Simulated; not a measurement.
# Li8Hg8, r2SCAN: a self-consistent calculation at fixed positions

Program: an electronic-structure code (development build), plane waves with its own PAW datasets. The cell is a slab in vacuum. It was generated, and needn't be a real material.

## Input

Lengths are in Å, energies in eV and positions fractional. Keys for the starting density, mixing and convergence are left out.

```yaml
crystal:
  lattice:
    - [3.260269, 0.0, 0.0]
    - [-0.019816, -3.279913, 0.0]
    - [0.0, 0.0, 41.76582142]
  atoms:
    - { symbol: Li, position: [0.011286, 0.005078, 0.24175589] }
    - { symbol: Li, position: [0.982254, 0.993624, 0.31564183] }
    - { symbol: Li, position: [0.955842, 0.00109, 0.39609848] }
    - { symbol: Li, position: [0.963618, 0.983763, 0.48264862] }
    - { symbol: Li, position: [0.041008, 0.970727, 0.55217017] }
    - { symbol: Li, position: [0.979462, 0.992841, 0.63204419] }
    - { symbol: Li, position: [0.973969, 0.993481, 0.71373147] }
    - { symbol: Li, position: [0.998729, 0.997865, 0.79648431] }
    - { symbol: Hg, position: [0.485335, 0.492536, 0.20351569] }
    - { symbol: Hg, position: [0.451568, 0.510094, 0.2790678] }
    - { symbol: Hg, position: [0.486263, 0.512484, 0.35726176] }
    - { symbol: Hg, position: [0.483498, 0.466412, 0.4395709] }
    - { symbol: Hg, position: [0.516058, 0.461654, 0.51717732] }
    - { symbol: Hg, position: [0.48207, 0.50415, 0.5947764] }
    - { symbol: Hg, position: [0.470161, 0.497467, 0.67184024] }
    - { symbol: Hg, position: [0.480732, 0.487807, 0.74961337] }
kpoints:
  mp_grid: { grid: [6, 6, 1], shift: [0.5, 0.0, 0.0] }
magnetization:
  spin_polarized: false
scf:
  occupations: { method: fermi_dirac }
  lower_state_search: "off"
hamiltonian:
  pseudopotentials: { kind: paw }
  xc: r2scan
efield:
  axis: 3
  dipole_correction: true
  amplitude: 0.134
basis:
  ecutwfc: 500
```

## Result

- Free energy: -112268.5007 eV per cell, -7016.7813 eV per atom (its zero depends on the PAW datasets)
- Energy extrapolated to zero smearing: -112268.4187 eV per cell
- Valence electrons: 184
- k-points at the start of the run: 18
- Spin: not polarised

Electrons near each atom are the smooth valence density's integral over a sphere (radii in Å: Li 1.40, Hg 1.40). The spheres may overlap, only waves up to 11 Å⁻¹ are summed, and the values aren't ionic charges.

| Atom | Electrons |
|---|---|
| Li 1 | 2.82 |
| Li 2 | 2.79 |
| Li 3 | 2.70 |
| Li 4 | 2.84 |
| Li 5 | 2.83 |
| Li 6 | 2.79 |
| Li 7 | 2.78 |
| Li 8 | 2.40 |
| Hg 9 | 18.56 |
| Hg 10 | 18.67 |
| Hg 11 | 18.62 |
| Hg 12 | 18.59 |
| Hg 13 | 18.68 |
| Hg 14 | 18.63 |
| Hg 15 | 18.61 |
| Hg 16 | 18.61 |

Long-wave Fourier components of the smooth valence density, as its integral over the cell times exp(-iG·r), in electrons:

| h k l | d, Å | Re | Im |
|---|---|---|---|
| 0 0 1 | 41.766 | -85.7 | -9.75 |
| 0 0 2 | 20.883 | -33.4 | -9.19 |
| 0 0 3 | 13.922 | 10.8 | 7.02 |
| 0 0 4 | 10.441 | 24.3 | 10.2 |
| 0 0 5 | 8.353 | 4.85 | 3.42 |
| 0 0 6 | 6.961 | -8.60 | -8.59 |
| 0 0 7 | 5.966 | -11.4 | -12.2 |
| 0 0 8 | 5.221 | 1.34 | 2.25 |
| 0 0 9 | 4.641 | 6.56 | 14.3 |
| 0 0 10 | 4.177 | -0.84 | 11.9 |
| 0 0 11 | 3.797 | 4.45 | -7.27 |
| 0 0 12 | 3.481 | 8.90 | -61.8 |
| 0 1 0 | 3.280 | -91.2 | -4.89 |
| 0 1 1 | 3.270 | 43.4 | 11.7 |

This state isn't known to be the ground state.
